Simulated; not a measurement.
# Ni4Ti4, r2SCAN: a self-consistent calculation at fixed positions

Program: an electronic-structure code (development build), plane waves with its own PAW datasets. The cell is strained, with displaced atoms. It was generated, and needn't be a real material.

## Input

Lengths are in Å, energies in eV and positions fractional. Keys for the starting density, mixing and convergence are left out.

```yaml
crystal:
  lattice:
    - [4.623493, -0.041637, 0.011783]
    - [-0.419933, 4.08746, 2.874242]
    - [-0.346302, -4.104966, 2.909348]
  atoms:
    - { symbol: Ni, position: [0.673904, 0.613291, 0.373095] }
    - { symbol: Ni, position: [0.672689, 0.15534, 0.898461] }
    - { symbol: Ni, position: [0.306314, 0.835675, 0.105368] }
    - { symbol: Ni, position: [0.309695, 0.40135, 0.594971] }
    - { symbol: Ti, position: [0.249463, 0.334843, 0.073534] }
    - { symbol: Ti, position: [0.198334, 0.817446, 0.591628] }
    - { symbol: Ti, position: [0.795747, 0.166419, 0.418366] }
    - { symbol: Ti, position: [0.811534, 0.666865, 0.900296] }
kpoints:
  mp_grid: { grid: [4, 4, 4], shift: [0.5, 0.5, 0.0] }
magnetization:
  spin_polarized: false
scf:
  occupations: { method: fermi_dirac }
  lower_state_search: "off"
hamiltonian:
  pseudopotentials: { kind: paw }
  xc: r2scan
basis:
  ecutwfc: 500
```

## Result

- Free energy: -33401.1820 eV per cell, -4175.1477 eV per atom (its zero depends on the PAW datasets)
- Energy extrapolated to zero smearing: -33401.0710 eV per cell
- Valence electrons: 120
- k-points at the start of the run: 32
- Spin: not polarised

Electrons near each atom are the smooth valence density's integral over a sphere (radii in Å: Ni 1.38, Ti 1.40). The spheres may overlap, only waves up to 11 Å⁻¹ are summed, and the values aren't ionic charges.

| Atom | Electrons |
|---|---|
| Ni 1 | 18.00 |
| Ni 2 | 17.91 |
| Ni 3 | 17.93 |
| Ni 4 | 18.06 |
| Ti 5 | 11.13 |
| Ti 6 | 11.16 |
| Ti 7 | 10.97 |
| Ti 8 | 11.05 |

Long-wave Fourier components of the smooth valence density, as its integral over the cell times exp(-iG·r), in electrons:

| h k l | d, Å | Re | Im |
|---|---|---|---|
| 0 0 1 | 4.745 | 1.01 | -0.90 |
| 0 1 0 | 4.707 | -8.89 | 2.15 |
| 1 0 0 | 4.584 | -16.7 | -2.13 |
| 0 1 -1 | 4.096 | 5.29 | -0.96 |
| 1 -1 0 | 3.492 | -2.66 | -0.47 |
| 1 0 -1 | 3.465 | -2.78 | -2.66 |
| 1 0 1 | 3.151 | -1.16 | 3.01 |
| 1 1 0 | 3.109 | 9.54 | 5.22 |
| 1 -1 1 | 3.083 | -21.8 | -8.43 |
| 1 1 -1 | 3.026 | 20.5 | 3.25 |
| 0 1 1 | 2.893 | 27.6 | 0.68 |
| 1 -1 -1 | 2.603 | -20.5 | -1.87 |
| 0 1 -2 | 2.477 | -5.85 | -5.56 |
| 0 2 -1 | 2.461 | -10.5 | -1.10 |

This state isn't known to be the ground state.
